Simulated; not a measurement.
# Ca2S2, a composed functional: a self-consistent calculation at fixed positions

Program: an electronic-structure code (development build), plane waves with its own PAW datasets. The cell is a slab in vacuum. It was generated, and needn't be a real material.

## Input

Lengths are in Å, energies in eV and positions fractional. Keys for the starting density, mixing and convergence are left out.

```yaml
crystal:
  lattice:
    - [3.926989, 0.0, 0.0]
    - [1.924478, 3.444871, 0.0]
    - [0.0, 0.0, 21.54778375]
  atoms:
    - { symbol: Ca, position: [0.231955, 0.177241, 0.46406712] }
    - { symbol: Ca, position: [0.610427, 0.482882, 0.60552788] }
    - { symbol: S, position: [0.628487, 0.50609, 0.39447212] }
    - { symbol: S, position: [0.941258, 0.824414, 0.53521416] }
kpoints:
  mp_grid: { grid: [5, 5, 1], shift: [0.5, 0.5, 0.0] }
magnetization:
  spin_polarized: false
scf:
  occupations: { method: fermi_dirac, width: 0.0875 }
  lower_state_search: "off"
hamiltonian:
  pseudopotentials: { kind: paw }
  xc: { exchange: { slater: 0.39, pbe: 0.61 }, correlation: pbe }
efield:
  axis: 3
  dipole_correction: true
  amplitude: -0.011
basis:
  ecutwfc: 420
```

## Result

- Free energy: -5352.6280 eV per cell, -1338.1570 eV per atom (its zero depends on the PAW datasets)
- Energy extrapolated to zero smearing: -5352.5700 eV per cell
- Valence electrons: 32
- k-points at the start of the run: 13
- Spin: not polarised

Electrons near each atom are the smooth valence density's integral over a sphere (radii in Å: Ca 1.40, S 1.32). The spheres may overlap, only waves up to 11 Å⁻¹ are summed, and the values aren't ionic charges.

| Atom | Electrons |
|---|---|
| Ca 1 | 8.64 |
| Ca 2 | 8.45 |
| S 3 | 5.10 |
| S 4 | 5.40 |

Long-wave Fourier components of the smooth valence density, as its integral over the cell times exp(-iG·r), in electrons:

| h k l | d, Å | Re | Im |
|---|---|---|---|
| 0 0 1 | 21.548 | -27.7 | 1.43 |
| 0 0 2 | 10.774 | 17.2 | -1.82 |
| 0 0 3 | 7.183 | -5.35 | 0.89 |
| 0 0 4 | 5.387 | -3.12 | 1.01 |
| 0 0 5 | 4.310 | 6.17 | -3.29 |
| 0 0 6 | 3.591 | -4.59 | 5.24 |
| 0 1 0 | 3.445 | -5.11 | -3.18 |
| 1 0 0 | 3.428 | -3.14 | 1.26 |
| 0 1 1 | 3.402 | 1.81 | 0.92 |
| 0 1 -1 | 3.402 | 4.66 | 5.08 |
| 1 1 0 | 3.395 | 2.33 | -5.88 |
| 1 0 1 | 3.386 | -0.85 | -1.09 |
| 1 0 -1 | 3.386 | 4.44 | 0.98 |
| 1 1 1 | 3.354 | -1.75 | 7.71 |

This state isn't known to be the ground state.
